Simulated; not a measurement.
# KF3Co, r2SCAN +U: a self-consistent calculation at fixed positions

Program: an electronic-structure code (development build), plane waves with its own PAW datasets. The cell is strained, with displaced atoms. It was generated, and needn't be a real material.

## Input

Lengths are in Å, energies in eV and positions fractional. Keys for the starting density, mixing and convergence are left out.

```yaml
crystal:
  lattice:
    - [3.939779, -0.05183, -0.103994]
    - [-0.05183, 4.115159, -0.020632]
    - [-0.103994, -0.020632, 4.149303]
  atoms:
    - { symbol: K, position: [0.00078, 0.000247, 0.001479] }
    - { symbol: F, position: [0.995533, 0.505331, 0.492148] }
    - { symbol: F, position: [0.501319, 0.988479, 0.493471] }
    - { symbol: F, position: [0.514782, 0.495334, 0.989039] }
    - { symbol: Co, position: [0.503802, 0.495713, 0.504474] }
kpoints:
  mp_grid: { grid: [5, 5, 4], shift: [0.5, 0.5, 0.5] }
magnetization:
  spin_polarized: true
scf:
  occupations: { method: gaussian, width: 0.0166 }
hamiltonian:
  pseudopotentials: { kind: paw }
  xc: r2scan
  hubbard:
    projectors: all-electron-ortho-atomic
    sites:
      - { species: Co, l: d, u_eff: 2.22 }
      - { species: F, l: p, u_eff: 0.0 }
    v: [{ species: [Co, F], l: [d, p], v: 0.24, r_cut: 2.329 }]
basis:
  ecutwfc: 500
```

## Result

- Free energy: -9107.3395 eV per cell, -1821.4679 eV per atom (its zero depends on the PAW datasets)
- Energy extrapolated to zero smearing: -9107.3395 eV per cell
- Valence electrons: 47
- k-points at the start of the run: 50
- Spin: collinear
- Total spin moment of the cell: about 3.0 μB

Electrons near each atom are the smooth valence density's integral over a sphere (radii in Å: K 1.40, F 0.96, Co 1.39). The spheres may overlap, only waves up to 11 Å⁻¹ are summed, and the values aren't ionic charges. The spin moments are the program's own, from other spheres that don't overlap.

| Atom | Electrons | Spin moment, μB |
|---|---|---|
| K 1 | 7.81 | 0.00 |
| F 2 | 6.78 | 0.06 |
| F 3 | 6.76 | 0.06 |
| F 4 | 6.75 | 0.06 |
| Co 5 | 16.47 | 2.60 |

Long-wave Fourier components of the smooth valence density, as its integral over the cell times exp(-iG·r), in electrons:

| h k l | d, Å | Re | Im |
|---|---|---|---|
| 0 0 1 | 4.145 | -13.9 | 0.20 |
| 0 1 0 | 4.114 | -13.9 | 0.09 |
| 1 0 0 | 3.935 | -13.8 | 1.10 |
| 0 1 -1 | 2.936 | 11.7 | 0.31 |
| 1 0 -1 | 2.930 | 11.8 | 0.81 |
| 0 1 1 | 2.904 | 11.7 | -1.14 |
| 1 -1 0 | 2.881 | 11.6 | -1.19 |
| 1 1 0 | 2.807 | 11.4 | -0.65 |
| 1 0 1 | 2.783 | 11.4 | -0.80 |
| 1 -1 -1 | 2.400 | 7.16 | -1.16 |
| 1 1 -1 | 2.374 | 7.12 | -1.11 |
| 1 -1 1 | 2.333 | 6.95 | 0.90 |
| 1 1 1 | 2.278 | 6.70 | 0.92 |
| 0 0 2 | 2.072 | 25.4 | 0.71 |

This state isn't known to be the ground state.
